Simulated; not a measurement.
# BaMg2Li2Si2, a composed functional: a self-consistent calculation at fixed positions

Program: an electronic-structure code (development build), plane waves with its own PAW datasets. The cell is strained, with displaced atoms. It was generated, and needn't be a real material.

## Input

Lengths are in Å, energies in eV and positions fractional. Keys for the starting density, mixing and convergence are left out.

```yaml
crystal:
  lattice:
    - [2.307122, 3.962558, 0.01996]
    - [-2.356456, 3.991041, 0.039693]
    - [-2.377443, 1.405168, 8.73648]
  atoms:
    - { symbol: Ba, position: [0.017453, 0.005649, 0.978933] }
    - { symbol: Mg, position: [0.846772, 0.252942, 0.587107] }
    - { symbol: Mg, position: [0.200171, 0.668266, 0.433915] }
    - { symbol: Li, position: [0.384498, 0.124428, 0.249272] }
    - { symbol: Li, position: [0.563489, 0.767031, 0.686546] }
    - { symbol: Si, position: [0.755034, 0.472325, 0.264377] }
    - { symbol: Si, position: [0.25007, 0.448661, 0.736967] }
kpoints:
  mp_grid: { grid: [5, 5, 2], shift: [0.5, 0.0, 0.5] }
magnetization:
  spin_polarized: false
scf:
  occupations: { method: fermi_dirac, width: 0.0168 }
  lower_state_search: "off"
hamiltonian:
  pseudopotentials: { kind: paw }
  xc:
    exchange: { pbe: { weight: 1.0, kappa: 0.778, mu: 0.1562 } }
    correlation: lda
basis:
  ecutwfc: 420
```

## Result

- Free energy: -11496.2344 eV per cell, -1642.3192 eV per atom (its zero depends on the PAW datasets)
- Energy extrapolated to zero smearing: -11496.2336 eV per cell
- Valence electrons: 44
- k-points at the start of the run: 25
- Spin: not polarised

Electrons near each atom are the smooth valence density's integral over a sphere (radii in Å: Ba 1.40, Mg 1.40, Li 1.40, Si 1.40). The spheres may overlap, only waves up to 11 Å⁻¹ are summed, and the values aren't ionic charges.

| Atom | Electrons |
|---|---|
| Ba 1 | 7.39 |
| Mg 2 | 8.97 |
| Mg 3 | 8.93 |
| Li 4 | 2.72 |
| Li 5 | 2.80 |
| Si 6 | 3.15 |
| Si 7 | 3.26 |

Long-wave Fourier components of the smooth valence density, as its integral over the cell times exp(-iG·r), in electrons:

| h k l | d, Å | Re | Im |
|---|---|---|---|
| 0 0 1 | 8.716 | -9.89 | 1.99 |
| 0 0 2 | 4.358 | 6.12 | -1.32 |
| 0 1 1 | 4.006 | 13.0 | 0.45 |
| 1 0 0 | 3.955 | 8.58 | -2.20 |
| 1 1 0 | 3.922 | 13.3 | -1.38 |
| 0 1 0 | 3.848 | -1.18 | -1.55 |
| 1 0 -1 | 3.826 | 4.06 | -1.27 |
| 1 1 1 | 3.820 | -2.23 | 0.78 |
| 0 1 2 | 3.462 | -6.88 | 0.00 |
| 1 0 1 | 3.413 | -5.73 | 2.10 |
| 1 1 -1 | 3.375 | -8.60 | -3.20 |
| 1 1 2 | 3.188 | 4.14 | 2.36 |
| 1 0 -2 | 3.177 | -0.92 | -1.74 |
| 0 1 -1 | 3.176 | 3.87 | -1.09 |

This state isn't known to be the ground state.
